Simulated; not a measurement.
# Ca4Au4Cs2, a composed functional: a self-consistent calculation at fixed positions

Program: an electronic-structure code (development build), plane waves with its own PAW datasets. The cell is a known structure type with other elements put in, then strained and with its atoms displaced. It was generated, and needn't be a real material.

## Input

Lengths are in Å, energies in eV and positions fractional. Keys for the starting density, mixing and convergence are left out.

```yaml
crystal:
  lattice:
    - [8.519019, -0.081662, 0.118078]
    - [-0.081662, 8.400649, -0.072724]
    - [0.056195, -0.03461, 3.865386]
  atoms:
    - { symbol: Ca, position: [0.194133, 0.663243, 0.459814] }
    - { symbol: Ca, position: [0.331093, 0.155113, 0.465523] }
    - { symbol: Ca, position: [0.821227, 0.327301, 0.5106] }
    - { symbol: Ca, position: [0.677999, 0.831587, 0.511776] }
    - { symbol: Au, position: [0.621009, 0.105623, 0.985849] }
    - { symbol: Au, position: [0.896674, 0.610021, 0.978152] }
    - { symbol: Au, position: [0.373131, 0.864694, 0.995845] }
    - { symbol: Au, position: [0.136861, 0.368119, 0.021952] }
    - { symbol: Cs, position: [0.988483, 0.979673, 0.050567] }
    - { symbol: Cs, position: [0.493801, 0.505325, 0.997271] }
kpoints:
  mp_grid: { grid: [2, 2, 5], shift: [0.5, 0.0, 0.0] }
magnetization:
  spin_polarized: false
scf:
  occupations: { method: fermi_dirac }
  lower_state_search: "off"
hamiltonian:
  pseudopotentials: { kind: paw }
  xc: { exchange: pbe, correlation: lyp }
basis:
  ecutwfc: 420
```

## Result

- Free energy: -71147.3256 eV per cell, -7114.7326 eV per atom (its zero depends on the PAW datasets)
- Energy extrapolated to zero smearing: -71147.2007 eV per cell
- Valence electrons: 134
- k-points at the start of the run: 10
- Spin: not polarised

Electrons near each atom are the smooth valence density's integral over a sphere (radii in Å: Ca 1.40, Au 1.40, Cs 1.40). The spheres may overlap, only waves up to 11 Å⁻¹ are summed, and the values aren't ionic charges.

| Atom | Electrons |
|---|---|
| Ca 1 | 8.50 |
| Ca 2 | 8.45 |
| Ca 3 | 8.43 |
| Ca 4 | 8.47 |
| Au 5 | 17.88 |
| Au 6 | 17.85 |
| Au 7 | 17.91 |
| Au 8 | 17.86 |
| Cs 9 | 6.76 |
| Cs 10 | 6.77 |

Long-wave Fourier components of the smooth valence density, as its integral over the cell times exp(-iG·r), in electrons:

| h k l | d, Å | Re | Im |
|---|---|---|---|
| 1 0 0 | 8.515 | -0.90 | -3.06 |
| 0 1 0 | 8.399 | 0.56 | 2.01 |
| 1 -1 0 | 6.037 | -30.3 | 3.63 |
| 1 1 0 | 5.924 | -28.2 | 2.04 |
| 2 0 0 | 4.258 | -6.15 | 2.12 |
| 0 2 0 | 4.199 | -0.92 | 0.43 |
| 0 0 1 | 3.864 | 38.5 | -1.90 |
| 2 -1 0 | 3.827 | 20.1 | -4.73 |
| 1 -2 0 | 3.795 | -17.2 | 4.34 |
| 2 1 0 | 3.769 | -21.2 | 0.45 |
| 1 2 0 | 3.738 | 17.1 | 5.31 |
| 1 0 1 | 3.556 | -5.56 | -4.56 |
| 0 1 -1 | 3.533 | 1.22 | 1.29 |
| 0 1 1 | 3.487 | -2.21 | 0.88 |

This state isn't known to be the ground state.
